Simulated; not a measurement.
# CaAu2Ge2, ωPBEh: a self-consistent calculation at fixed positions

Program: an electronic-structure code (development build), plane waves with its own PAW datasets. The cell matches entry 7209401 of the Crystallography Open Database, at 1.007 times its volume per atom.

## Input

Lengths are in Å, energies in eV and positions fractional. Keys for the starting density, mixing and convergence are left out.

```yaml
crystal:
  lattice:
    - [0.0, 4.440878, 0.0]
    - [4.440878, 0.0, 0.0]
    - [2.220439, 2.220439, -5.12756]
  atoms:
    - { symbol: Ca, position: [0.0, 0.0, 0.0] }
    - { symbol: Au, position: [0.75, 0.25, 0.5] }
    - { symbol: Au, position: [0.25, 0.75, 0.5] }
    - { symbol: Ge, position: [0.379, 0.379, 0.242] }
    - { symbol: Ge, position: [0.621, 0.621, 0.758] }
kpoints:
  mp_grid: { grid: [3, 3, 2], shift: [0, 0, 0] }
magnetization:
  spin_polarized: false
scf:
  occupations: { method: cold, width: 0.0262 }
hamiltonian:
  pseudopotentials: { kind: paw }
  xc: wpbeh
basis:
  ecutwfc: 420
```

## Result

The hybrid ran on the mesh above. Its free energy and density were then corrected to a 5×5×4 mesh, by adding the change that a PBE run showed between the two meshes.

- Free energy: -36693.5581 eV per cell, -7338.7116 eV per atom (its zero depends on the PAW datasets)
- Valence electrons: 76
- k-points at the start of the run: 8
- Spin: not polarised

Electrons near each atom are the smooth valence density's integral over a sphere (radii in Å: Ca 1.40, Au 1.40, Ge 1.40). The spheres may overlap, only waves up to 11 Å⁻¹ are summed, and the values aren't ionic charges.

| Atom | Electrons |
|---|---|
| Ca 1 | 8.32 |
| Au 2 | 18.01 |
| Au 3 | 18.01 |
| Ge 4 | 13.10 |
| Ge 5 | 13.10 |

Long-wave Fourier components of the smooth valence density, as its integral over the cell times exp(-iG·r), in electrons:

| h k l | d, Å | Re | Im |
|---|---|---|---|
| 0 0 1 | 5.128 | -22.9 | 0.00 |
| 0 1 0 | 4.075 | -9.35 | 0.00 |
| 0 1 1 | 4.075 | -9.34 | 0.00 |
| 1 0 0 | 4.075 | -9.35 | 0.00 |
| 1 0 1 | 4.075 | -9.34 | 0.00 |
| 1 1 1 | 3.140 | 1.15 | 0.00 |
| 1 -1 0 | 3.140 | 1.12 | 0.00 |
| 0 1 2 | 2.709 | 16.8 | 0.00 |
| 0 1 -1 | 2.709 | 16.9 | 0.00 |
| 1 0 2 | 2.709 | 16.8 | 0.00 |
| 1 0 -1 | 2.709 | 16.9 | 0.00 |
| 1 1 0 | 2.678 | 26.9 | 0.00 |
| 1 1 2 | 2.678 | 26.9 | 0.00 |
| 1 -1 1 | 2.678 | 26.9 | 0.00 |

This state isn't known to be the ground state.
